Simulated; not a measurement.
# O16Bi8Re4F, RPBE: a self-consistent calculation at fixed positions

Program: an electronic-structure code (development build), plane waves with its own PAW datasets. The cell is a crystal's, with a point defect. It was generated, and needn't be a real material.

## Input

Lengths are in Å, energies in eV and positions fractional. Keys for the starting density, mixing and convergence are left out.

```yaml
crystal:
  lattice:
    - [5.834041, -0.018531, -0.00317]
    - [-0.034865, 10.299049, 3.32742]
    - [-0.00365, -0.021143, 6.720313]
  atoms:
    - { symbol: O, position: [0.367495, 0.312019, 0.344512] }
    - { symbol: O, position: [0.375475, 0.309492, 0.845473] }
    - { symbol: O, position: [0.625741, 0.687383, 0.161245] }
    - { symbol: O, position: [0.622616, 0.685377, 0.661054] }
    - { symbol: O, position: [0.867474, 0.188341, 0.41371] }
    - { symbol: O, position: [0.861093, 0.195491, 0.896138] }
    - { symbol: O, position: [0.131708, 0.803685, 0.096333] }
    - { symbol: O, position: [0.142504, 0.810762, 0.595912] }
    - { symbol: Bi, position: [0.059823, 0.314744, 0.096539] }
    - { symbol: Bi, position: [0.052963, 0.318042, 0.597192] }
    - { symbol: Bi, position: [0.940721, 0.683065, 0.405353] }
    - { symbol: Bi, position: [0.938207, 0.680212, 0.900471] }
    - { symbol: Bi, position: [0.56139, 0.179246, 0.159901] }
    - { symbol: Bi, position: [0.55952, 0.179052, 0.657473] }
    - { symbol: Bi, position: [0.442647, 0.813129, 0.343923] }
    - { symbol: Bi, position: [0.444756, 0.819794, 0.840022] }
    - { symbol: Re, position: [0.001724, 0.002291, 0.997419], spin: 2.0 }
    - { symbol: Re, position: [0.01027, 0.999945, 0.499701], spin: -2.0 }
    - { symbol: Re, position: [0.498221, 0.507919, 0.246418], spin: 2.0 }
    - { symbol: Re, position: [0.506628, 0.494767, 0.752399], spin: -2.0 }
    - { symbol: O, position: [0.21329, 0.049052, 0.223498] }
    - { symbol: O, position: [0.210228, 0.0489, 0.722871] }
    - { symbol: O, position: [0.798585, 0.947517, 0.28395] }
    - { symbol: O, position: [0.787825, 0.951392, 0.776625] }
    - { symbol: O, position: [0.70076, 0.447944, 0.032288] }
    - { symbol: O, position: [0.704482, 0.449704, 0.522234] }
    - { symbol: O, position: [0.293462, 0.54644, 0.485845] }
    - { symbol: O, position: [0.287183, 0.550983, 0.975271] }
    - { symbol: F, position: [0.639139, 0.982478, 0.078756] }
kpoints:
  mp_grid: { grid: [3, 2, 3], shift: [0.0, 0.0, 0.0] }
magnetization:
  spin_polarized: true
scf:
  occupations: { method: fermi_dirac }
hamiltonian:
  pseudopotentials: { kind: paw }
  xc: rpbe
basis:
  ecutwfc: 420
```

## Result

- Free energy: -152712.1079 eV per cell, -5265.9348 eV per atom (its zero depends on the PAW datasets)
- Energy extrapolated to zero smearing: -152711.8732 eV per cell
- Valence electrons: 283
- k-points at the start of the run: 10
- Spin: collinear

Electrons near each atom are the smooth valence density's integral over a sphere (radii in Å: O 0.95, Bi 1.40, Re 1.40, F 0.96). The spheres may overlap, only waves up to 11 Å⁻¹ are summed, and the values aren't ionic charges. The spin moments are the program's own, from other spheres that don't overlap.

| Atom | Electrons | Spin moment, μB |
|---|---|---|
| O 1 | 5.64 | 0.02 |
| O 2 | 5.67 | -0.02 |
| O 3 | 5.71 | 0.03 |
| O 4 | 5.68 | -0.02 |
| O 5 | 5.67 | -0.01 |
| O 6 | 5.67 | 0.02 |
| O 7 | 5.64 | 0.01 |
| O 8 | 5.67 | -0.01 |
| Bi 9 | 12.68 | 0.01 |
| Bi 10 | 12.69 | 0.00 |
| Bi 11 | 12.69 | 0.00 |
| Bi 12 | 12.68 | 0.00 |
| Bi 13 | 12.68 | 0.01 |
| Bi 14 | 12.68 | 0.01 |
| Bi 15 | 12.70 | 0.00 |
| Bi 16 | 12.67 | -0.01 |
| Re 17 | 13.57 | 1.30 |
| Re 18 | 13.63 | -1.28 |
| Re 19 | 13.68 | 1.15 |
| Re 20 | 13.68 | -1.22 |
| O 21 | 5.64 | 0.00 |
| O 22 | 5.65 | 0.00 |
| O 23 | 5.71 | 0.00 |
| O 24 | 5.63 | 0.01 |
| O 25 | 5.64 | 0.00 |
| O 26 | 5.64 | -0.01 |
| O 27 | 5.64 | 0.00 |
| O 28 | 5.62 | 0.02 |
| F 29 | 6.84 | 0.05 |

Long-wave Fourier components of the smooth valence density, as its integral over the cell times exp(-iG·r), in electrons:

| h k l | d, Å | Re | Im |
|---|---|---|---|
| 0 1 0 | 10.309 | 6.59 | 0.85 |
| 0 0 1 | 6.401 | 4.92 | -1.97 |
| 0 1 1 | 6.378 | 6.46 | -2.50 |
| 1 0 0 | 5.834 | -5.60 | 5.13 |
| 0 2 0 | 5.155 | -3.52 | -0.46 |
| 1 -1 0 | 5.091 | 28.6 | 5.16 |
| 1 1 0 | 5.064 | 29.3 | 2.38 |
| 0 1 -1 | 4.820 | 3.29 | 2.69 |
| 0 2 1 | 4.790 | 4.59 | -1.38 |
| 1 0 1 | 4.314 | -2.74 | 6.40 |
| 1 -1 -1 | 4.311 | -5.67 | 4.31 |
| 1 0 -1 | 4.310 | -5.44 | 2.55 |
| 1 1 1 | 4.298 | -2.48 | 6.60 |
| 1 -2 0 | 3.875 | -21.8 | 4.08 |

This state isn't known to be the ground state.
